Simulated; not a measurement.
# Lu2B4Co6, PBE: a self-consistent calculation at fixed positions

Program: an electronic-structure code (development build), plane waves with its own PAW datasets. The cell is strained, with displaced atoms. It was generated, and needn't be a real material.

## Input

Lengths are in Å, energies in eV and positions fractional. Keys for the starting density, mixing and convergence are left out.

```yaml
crystal:
  lattice:
    - [5.051274, -0.043603, -0.02057]
    - [-2.563398, 4.398652, -0.00717]
    - [-0.025179, -0.02467, 6.182509]
  atoms:
    - { symbol: Lu, position: [0.040851, 0.035945, 0.999413] }
    - { symbol: Lu, position: [0.022484, 0.016578, 0.504711] }
    - { symbol: B, position: [0.338881, 0.670915, 0.99456] }
    - { symbol: B, position: [0.29282, 0.645649, 0.48887] }
    - { symbol: B, position: [0.674042, 0.356429, 0.024707] }
    - { symbol: B, position: [0.688308, 0.346496, 0.510236] }
    - { symbol: Co, position: [0.496149, 0.021036, 0.240246] }
    - { symbol: Co, position: [0.479391, 0.973166, 0.757189] }
    - { symbol: Co, position: [0.478563, 0.506189, 0.251062] }
    - { symbol: Co, position: [0.494802, 0.486503, 0.74471] }
    - { symbol: Co, position: [0.991232, 0.481504, 0.226126] }
    - { symbol: Co, position: [0.972053, 0.45389, 0.758493] }
kpoints:
  mp_grid: { grid: [4, 4, 3], shift: [0.0, 0.5, 0.5] }
magnetization:
  spin_polarized: false
scf:
  occupations: { method: fermi_dirac }
  lower_state_search: "off"
hamiltonian:
  pseudopotentials: { kind: paw }
  xc: pbe
basis:
  ecutwfc: 420
```

## Result

- Free energy: -60850.4307 eV per cell, -5070.8692 eV per atom (its zero depends on the PAW datasets)
- Energy extrapolated to zero smearing: -60850.2897 eV per cell
- Valence electrons: 164
- k-points at the start of the run: 24
- Spin: not polarised

Electrons near each atom are the smooth valence density's integral over a sphere (radii in Å: Lu 1.40, B 1.15, Co 1.39). The spheres may overlap, only waves up to 11 Å⁻¹ are summed, and the values aren't ionic charges.

| Atom | Electrons |
|---|---|
| Lu 1 | 23.08 |
| Lu 2 | 22.97 |
| B 3 | 2.98 |
| B 4 | 2.83 |
| B 5 | 3.15 |
| B 6 | 2.89 |
| Co 7 | 17.21 |
| Co 8 | 17.13 |
| Co 9 | 17.26 |
| Co 10 | 17.16 |
| Co 11 | 17.45 |
| Co 12 | 17.31 |

Long-wave Fourier components of the smooth valence density, as its integral over the cell times exp(-iG·r), in electrons:

| h k l | d, Å | Re | Im |
|---|---|---|---|
| 0 0 1 | 6.182 | 4.24 | 0.59 |
| 1 -1 0 | 4.408 | 7.52 | 1.06 |
| 0 1 0 | 4.376 | 6.80 | -12.7 |
| 1 0 0 | 4.342 | 7.46 | -9.42 |
| 1 -1 -1 | 3.594 | -3.94 | -0.43 |
| 0 1 -1 | 3.586 | -0.87 | -3.56 |
| 1 -1 1 | 3.584 | -4.74 | 0.90 |
| 1 0 -1 | 3.572 | 2.28 | -2.49 |
| 0 1 1 | 3.558 | -1.04 | -1.35 |
| 1 0 1 | 3.535 | -0.58 | -1.20 |
| 0 0 2 | 3.091 | -35.5 | -4.83 |
| 1 -2 0 | 2.545 | 11.4 | -3.93 |
| 1 -1 -2 | 2.534 | 51.8 | -4.33 |
| 0 1 -2 | 2.534 | 51.3 | -2.12 |

This state isn't known to be the ground state.
